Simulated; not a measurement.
# Bi2Fe2Br2S4, r2SCAN with spin-orbit coupling: a self-consistent calculation at fixed positions

Program: an electronic-structure code (development build), plane waves with its own PAW datasets. The cell is a known structure type with other elements put in, then strained and with its atoms displaced. It was generated, and needn't be a real material.

## Input

Lengths are in Å, energies in eV and positions fractional. Keys for the starting density, mixing and convergence are left out.

```yaml
crystal:
  lattice:
    - [-0.007827, 3.808434, 0.008556]
    - [6.171157, -1.916875, -0.020638]
    - [0.19427, -0.020784, -9.020106]
  atoms:
    - { symbol: Bi, position: [0.242351, 0.578728, 0.310854] }
    - { symbol: Bi, position: [0.704647, 0.431919, 0.696464] }
    - { symbol: Fe, position: [0.963749, 0.000185, 0.482926] }
    - { symbol: Fe, position: [0.016083, 0.000369, 0.018521] }
    - { symbol: Br, position: [0.667661, 0.282823, 0.087979] }
    - { symbol: Br, position: [0.357001, 0.721689, 0.924011] }
    - { symbol: S, position: [0.907695, 0.803827, 0.268597] }
    - { symbol: S, position: [0.122855, 0.155287, 0.746128] }
    - { symbol: S, position: [0.394229, 0.743391, 0.560223] }
    - { symbol: S, position: [0.688986, 0.312746, 0.463643] }
kpoints:
  mp_grid: { grid: [5, 3, 2], shift: [0.0, 0.0, 0.5] }
magnetization:
  noncollinear: true
  spin_orbit: true
scf:
  occupations: { method: gaussian, width: 0.2543 }
hamiltonian:
  pseudopotentials: { kind: paw_fr }
  xc: r2scan
basis:
  ecutwfc: 500
```

## Result

- Free energy: -42923.4309 eV per cell, -4292.3431 eV per atom (its zero depends on the PAW datasets)
- Energy extrapolated to zero smearing: -42923.4281 eV per cell
- Valence electrons: 100
- k-points at the start of the run: 15
- Spin: spinor wavefunctions, with every site's spin moment under 0.01 μB

Electrons near each atom are the smooth valence density's integral over a sphere (radii in Å: Bi 1.40, Fe 1.40, Br 1.40, S 1.32). The spheres may overlap, only waves up to 11 Å⁻¹ are summed, and the values aren't ionic charges.

| Atom | Electrons |
|---|---|
| Bi 1 | 13.11 |
| Bi 2 | 13.03 |
| Fe 3 | 15.35 |
| Fe 4 | 15.09 |
| Br 5 | 6.10 |
| Br 6 | 6.09 |
| S 7 | 5.70 |
| S 8 | 5.38 |
| S 9 | 5.39 |
| S 10 | 5.59 |

Long-wave Fourier components of the smooth valence density, as its integral over the cell times exp(-iG·r), in electrons:

| h k l | d, Å | Re | Im |
|---|---|---|---|
| 0 0 1 | 9.020 | -9.77 | -2.76 |
| 0 1 0 | 6.165 | 6.91 | 1.67 |
| 0 1 1 | 5.148 | 17.1 | -2.90 |
| 0 1 -1 | 5.034 | -2.78 | 1.27 |
| 0 0 2 | 4.510 | 13.5 | -0.08 |
| 0 1 2 | 3.683 | 22.9 | -1.17 |
| 1 -1 0 | 3.643 | 14.7 | -0.29 |
| 1 0 0 | 3.635 | 19.5 | 2.12 |
| 0 1 -2 | 3.599 | 40.7 | 0.49 |
| 1 -1 -1 | 3.391 | -7.51 | -4.60 |
| 1 0 1 | 3.375 | -7.35 | -11.0 |
| 1 0 -1 | 3.368 | 8.44 | 1.91 |
| 1 -1 1 | 3.365 | 10.6 | -2.50 |
| 0 2 0 | 3.083 | 19.5 | 0.38 |

A later search on this cell and these settings reached a lower state, so the state above isn't the ground state.
